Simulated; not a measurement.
# Hf6Si6Ni4, PBE: a self-consistent calculation at fixed positions

Program: an electronic-structure code (development build), plane waves with its own PAW datasets. The cell matches entry 1531009 of the Crystallography Open Database, at 1.001 times its volume per atom.

## Input

Lengths are in Å, energies in eV and positions fractional. Keys for the starting density, mixing and convergence are left out.

```yaml
crystal:
  lattice:
    - [3.832283, 0.0, 0.0]
    - [1.916141, -4.932651, 0.0]
    - [0.0, 0.0, -13.007353]
  atoms:
    - { symbol: Hf, position: [0.1337, 0.7326, 0.75] }
    - { symbol: Hf, position: [0.8663, 0.2674, 0.25] }
    - { symbol: Si, position: [0.8342, 0.3316, 0.75] }
    - { symbol: Si, position: [0.1658, 0.6684, 0.25] }
    - { symbol: Si, position: [0.109, 0.782, 0.9612] }
    - { symbol: Si, position: [0.891, 0.218, 0.4612] }
    - { symbol: Si, position: [0.891, 0.218, 0.0388] }
    - { symbol: Si, position: [0.109, 0.782, 0.5388] }
    - { symbol: Ni, position: [0.7166, 0.5668, 0.9156] }
    - { symbol: Ni, position: [0.2834, 0.4332, 0.4156] }
    - { symbol: Ni, position: [0.2834, 0.4332, 0.0844] }
    - { symbol: Ni, position: [0.7166, 0.5668, 0.5844] }
    - { symbol: Hf, position: [0.4268, 0.1464, 0.8823] }
    - { symbol: Hf, position: [0.5732, 0.8536, 0.3823] }
    - { symbol: Hf, position: [0.5732, 0.8536, 0.1177] }
    - { symbol: Hf, position: [0.4268, 0.1464, 0.6177] }
kpoints:
  mp_grid: { grid: [5, 4, 2], shift: [0.5, 0.5, 0.0] }
magnetization:
  spin_polarized: false
scf:
  occupations: { method: fermi_dirac }
  lower_state_search: "off"
hamiltonian:
  pseudopotentials: { kind: paw }
  xc: pbe
basis:
  ecutwfc: 420
```

## Result

- Free energy: -121515.9120 eV per cell, -7594.7445 eV per atom (its zero depends on the PAW datasets)
- Energy extrapolated to zero smearing: -121515.8003 eV per cell
- Valence electrons: 252
- k-points at the start of the run: 20
- Spin: not polarised

Electrons near each atom are the smooth valence density's integral over a sphere (radii in Å: Hf 1.40, Si 1.40, Ni 1.38). The spheres may overlap, only waves up to 11 Å⁻¹ are summed, and the values aren't ionic charges.

| Atom | Electrons |
|---|---|
| Hf 1 | 24.00 |
| Hf 2 | 24.00 |
| Si 3 | 3.73 |
| Si 4 | 3.73 |
| Si 5 | 3.94 |
| Si 6 | 3.94 |
| Si 7 | 3.94 |
| Si 8 | 3.94 |
| Ni 9 | 18.11 |
| Ni 10 | 18.11 |
| Ni 11 | 18.11 |
| Ni 12 | 18.11 |
| Hf 13 | 24.04 |
| Hf 14 | 24.04 |
| Hf 15 | 24.04 |
| Hf 16 | 24.04 |

Long-wave Fourier components of the smooth valence density, as its integral over the cell times exp(-iG·r), in electrons:

| h k l | d, Å | Re | Im |
|---|---|---|---|
| 0 0 2 | 6.504 | -0.89 | 0.00 |
| 0 1 0 | 4.933 | -10.7 | 0.00 |
| 0 1 1 | 4.612 | -7.84 | 0.00 |
| 0 1 -1 | 4.612 | 7.84 | 0.00 |
| 0 1 2 | 3.930 | -14.9 | 0.00 |
| 0 1 -2 | 3.930 | -14.9 | 0.00 |
| 1 0 0 | 3.572 | -48.8 | 0.00 |
| 1 1 0 | 3.572 | -48.8 | 0.00 |
| 1 0 1 | 3.445 | 20.3 | 0.00 |
| 1 0 -1 | 3.445 | -20.3 | 0.00 |
| 1 1 1 | 3.445 | -20.3 | 0.00 |
| 1 1 -1 | 3.445 | 20.3 | 0.00 |
| 0 1 3 | 3.257 | 53.7 | 0.00 |
| 0 1 -3 | 3.257 | -53.7 | 0.00 |

This state isn't known to be the ground state.
